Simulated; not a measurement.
# Mg2F2O8, r2SCAN: a self-consistent calculation at fixed positions

Program: an electronic-structure code (development build), plane waves with its own PAW datasets. The cell is a known structure type with other elements put in, at an estimated volume. It was generated, and needn't be a real material.

## Input

Lengths are in Å, energies in eV and positions fractional. Keys for the starting density, mixing and convergence are left out.

```yaml
crystal:
  lattice:
    - [4.579227, 0.0, 0.0]
    - [0.0, 5.541684, 0.0]
    - [-0.069849, 0.0, 4.821529]
  atoms:
    - { symbol: Mg, position: [0.5, 0.6742, 0.25] }
    - { symbol: Mg, position: [0.5, 0.3258, 0.75] }
    - { symbol: F, position: [0.0, 0.1819, 0.25] }
    - { symbol: F, position: [0.0, 0.8181, 0.75] }
    - { symbol: O, position: [0.216, 0.107, 0.937] }
    - { symbol: O, position: [0.784, 0.107, 0.563] }
    - { symbol: O, position: [0.784, 0.893, 0.063] }
    - { symbol: O, position: [0.216, 0.893, 0.437] }
    - { symbol: O, position: [0.256, 0.3766, 0.397] }
    - { symbol: O, position: [0.744, 0.3766, 0.103] }
    - { symbol: O, position: [0.744, 0.6234, 0.603] }
    - { symbol: O, position: [0.256, 0.6234, 0.897] }
kpoints:
  mp_grid: { grid: [4, 3, 4], shift: [0.5, 0.0, 0.5] }
magnetization:
  spin_polarized: false
scf:
  occupations: { method: methfessel_paxton, width: 0.0595 }
  lower_state_search: "off"
hamiltonian:
  pseudopotentials: { kind: paw }
  xc: r2scan
basis:
  ecutwfc: 500
```

## Result

- Free energy: -9982.4720 eV per cell, -831.8727 eV per atom (its zero depends on the PAW datasets)
- Energy extrapolated to zero smearing: -9982.4726 eV per cell
- Valence electrons: 82
- k-points at the start of the run: 16
- Spin: not polarised

Electrons near each atom are the smooth valence density's integral over a sphere (radii in Å: Mg 1.40, F 0.96, O 0.95). The spheres may overlap, only waves up to 11 Å⁻¹ are summed, and the values aren't ionic charges.

| Atom | Electrons |
|---|---|
| Mg 1 | 9.73 |
| Mg 2 | 9.73 |
| F 3 | 6.41 |
| F 4 | 6.41 |
| O 5 | 5.29 |
| O 6 | 5.29 |
| O 7 | 5.29 |
| O 8 | 5.29 |
| O 9 | 5.38 |
| O 10 | 5.38 |
| O 11 | 5.38 |
| O 12 | 5.38 |

Long-wave Fourier components of the smooth valence density, as its integral over the cell times exp(-iG·r), in electrons:

| h k l | d, Å | Re | Im |
|---|---|---|---|
| 0 1 0 | 5.542 | -1.27 | 0.00 |
| 1 0 0 | 4.579 | -0.70 | 0.00 |
| 1 1 0 | 3.530 | 15.0 | 0.00 |
| 1 -1 0 | 3.530 | 15.0 | 0.00 |
| 1 1 -1 | 2.863 | 20.2 | 0.00 |
| 1 -1 -1 | 2.863 | -20.2 | 0.00 |
| 1 1 1 | 2.833 | -19.9 | 0.00 |
| 1 -1 1 | 2.833 | 19.9 | 0.00 |
| 0 2 0 | 2.771 | -10.3 | 0.00 |
| 0 0 2 | 2.411 | -7.59 | 0.00 |
| 0 2 1 | 2.402 | -3.11 | 0.00 |
| 0 2 -1 | 2.402 | 3.11 | 0.00 |
| 1 2 0 | 2.371 | 2.67 | 0.00 |
| 1 -2 0 | 2.371 | 2.67 | 0.00 |

This state isn't known to be the ground state.
